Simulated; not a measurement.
# Rh2F6, BLYP: a self-consistent calculation at fixed positions

Program: an electronic-structure code (development build), plane waves with its own PAW datasets. The cell is a known structure type with other elements put in, at an estimated volume. It was generated, and needn't be a real material.

## Input

Lengths are in Å, energies in eV and positions fractional. Keys for the starting density, mixing and convergence are left out.

```yaml
crystal:
  lattice:
    - [0.0, -2.800875, 4.113148]
    - [2.28505, -1.619696, -4.113148]
    - [3.133407, 1.619696, 4.113148]
  atoms:
    - { symbol: Rh, position: [0.0, 0.0, 0.0] }
    - { symbol: Rh, position: [0.5, 0.5, 0.5] }
    - { symbol: F, position: [0.4, 0.9, 0.75] }
    - { symbol: F, position: [0.1, 0.25, 0.75] }
    - { symbol: F, position: [0.75, 0.6, 0.75] }
    - { symbol: F, position: [0.6, 0.1, 0.25] }
    - { symbol: F, position: [0.9, 0.75, 0.25] }
    - { symbol: F, position: [0.25, 0.4, 0.25] }
kpoints:
  mp_grid: { grid: [5, 5, 4], shift: [0.5, 0.5, 0.0] }
magnetization:
  spin_polarized: false
scf:
  occupations: { method: gaussian, width: 0.0398 }
  lower_state_search: "off"
hamiltonian:
  pseudopotentials: { kind: paw }
  xc: blyp
basis:
  ecutwfc: 420
```

## Result

- Free energy: -17695.4825 eV per cell, -2211.9353 eV per atom (its zero depends on the PAW datasets)
- Energy extrapolated to zero smearing: -17695.4825 eV per cell
- Valence electrons: 76
- k-points at the start of the run: 33
- Spin: not polarised

Electrons near each atom are the smooth valence density's integral over a sphere (radii in Å: Rh 1.40, F 0.96). The spheres may overlap, only waves up to 11 Å⁻¹ are summed, and the values aren't ionic charges.

| Atom | Electrons |
|---|---|
| Rh 1 | 16.52 |
| Rh 2 | 16.52 |
| F 3 | 6.71 |
| F 4 | 6.71 |
| F 5 | 6.71 |
| F 6 | 6.71 |
| F 7 | 6.71 |
| F 8 | 6.71 |

Long-wave Fourier components of the smooth valence density, as its integral over the cell times exp(-iG·r), in electrons:

| h k l | d, Å | Re | Im |
|---|---|---|---|
| 1 0 1 | 3.654 | 26.0 | 0.00 |
| 1 -1 0 | 3.654 | 26.0 | 0.00 |
| 0 1 -1 | 3.654 | 26.0 | 0.00 |
| 0 1 1 | 2.691 | 17.3 | 0.00 |
| 1 0 -1 | 2.691 | 17.3 | 0.00 |
| 1 -1 2 | 2.691 | 17.3 | 0.00 |
| 1 1 0 | 2.488 | 3.43 | 0.00 |
| 1 -2 1 | 2.488 | 3.43 | 0.00 |
| 2 -1 1 | 2.488 | 3.43 | 0.00 |
| 0 0 2 | 2.297 | -10.9 | 0.00 |
| 1 1 -1 | 2.188 | -22.3 | 0.00 |
| 1 -2 0 | 2.188 | -22.3 | 0.00 |
| 2 -1 0 | 2.188 | 22.3 | 0.00 |
| 2 -1 2 | 2.188 | -22.3 | 0.00 |

This state isn't known to be the ground state.
